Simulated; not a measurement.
# Sb4Se4I4, PBE: a self-consistent calculation at fixed positions

Program: an electronic-structure code (development build), plane waves with its own PAW datasets. The cell is a slab in vacuum. It was generated, and needn't be a real material.

## Input

Lengths are in Å, energies in eV and positions fractional. Keys for the starting density, mixing and convergence are left out.

```yaml
crystal:
  lattice:
    - [4.216675, 0.0, 0.0]
    - [0.019997, -8.824196, 0.0]
    - [0.0, 0.0, 27.22769886]
  atoms:
    - { symbol: Sb, position: [0.315435, 0.133173, 0.64966792] }
    - { symbol: Sb, position: [0.780899, 0.377097, 0.45201901] }
    - { symbol: Sb, position: [0.276866, 0.657318, 0.35343659] }
    - { symbol: Sb, position: [0.831809, 0.875159, 0.54994365] }
    - { symbol: Se, position: [0.275703, 0.847415, 0.61399709] }
    - { symbol: Se, position: [0.813502, 0.675826, 0.41988265] }
    - { symbol: Se, position: [0.290326, 0.317695, 0.38222568] }
    - { symbol: Se, position: [0.79781, 0.186512, 0.57125374] }
    - { symbol: I, position: [0.284497, 0.52379, 0.51787279] }
    - { symbol: I, position: [0.714263, 0.004536, 0.33495408] }
    - { symbol: I, position: [0.220566, 0.030202, 0.48288038] }
    - { symbol: I, position: [0.795971, 0.513877, 0.66504593] }
kpoints:
  mp_grid: { grid: [4, 2, 1], shift: [0.0, 0.0, 0.0] }
magnetization:
  spin_polarized: false
scf:
  occupations: { method: fermi_dirac }
hamiltonian:
  pseudopotentials: { kind: paw }
  xc: pbe
basis:
  ecutwfc: 420
```

## Result

- Free energy: -77866.4017 eV per cell, -6488.8668 eV per atom (its zero depends on the PAW datasets)
- Energy extrapolated to zero smearing: -77866.3377 eV per cell
- Valence electrons: 192
- k-points at the start of the run: 6
- Spin: not polarised

Electrons near each atom are the smooth valence density's integral over a sphere (radii in Å: Sb 1.40, Se 1.40, I 1.40). The spheres may overlap, only waves up to 11 Å⁻¹ are summed, and the values aren't ionic charges.

| Atom | Electrons |
|---|---|
| Sb 1 | 12.77 |
| Sb 2 | 12.84 |
| Sb 3 | 12.79 |
| Sb 4 | 12.94 |
| Se 5 | 14.96 |
| Se 6 | 14.86 |
| Se 7 | 14.77 |
| Se 8 | 14.73 |
| I 9 | 15.07 |
| I 10 | 14.98 |
| I 11 | 15.08 |
| I 12 | 14.98 |

Long-wave Fourier components of the smooth valence density, as its integral over the cell times exp(-iG·r), in electrons:

| h k l | d, Å | Re | Im |
|---|---|---|---|
| 0 0 1 | 27.228 | -149 | -0.65 |
| 0 0 2 | 13.614 | 53.3 | 0.82 |
| 0 0 3 | 9.076 | 24.3 | 0.02 |
| 0 1 0 | 8.824 | 2.94 | -0.16 |
| 0 1 1 | 8.394 | 2.48 | 4.91 |
| 0 1 -1 | 8.394 | -6.24 | -3.44 |
| 0 1 2 | 7.405 | -3.38 | -19.5 |
| 0 1 -2 | 7.405 | 2.57 | 15.4 |
| 0 0 4 | 6.807 | -40.1 | -2.03 |
| 0 1 3 | 6.327 | -1.54 | 36.6 |
| 0 1 -3 | 6.327 | 5.61 | -30.1 |
| 0 0 5 | 5.446 | 8.10 | 4.50 |
| 0 1 4 | 5.390 | 7.00 | -38.3 |
| 0 1 -4 | 5.390 | -10.8 | 31.0 |

This state isn't known to be the ground state.
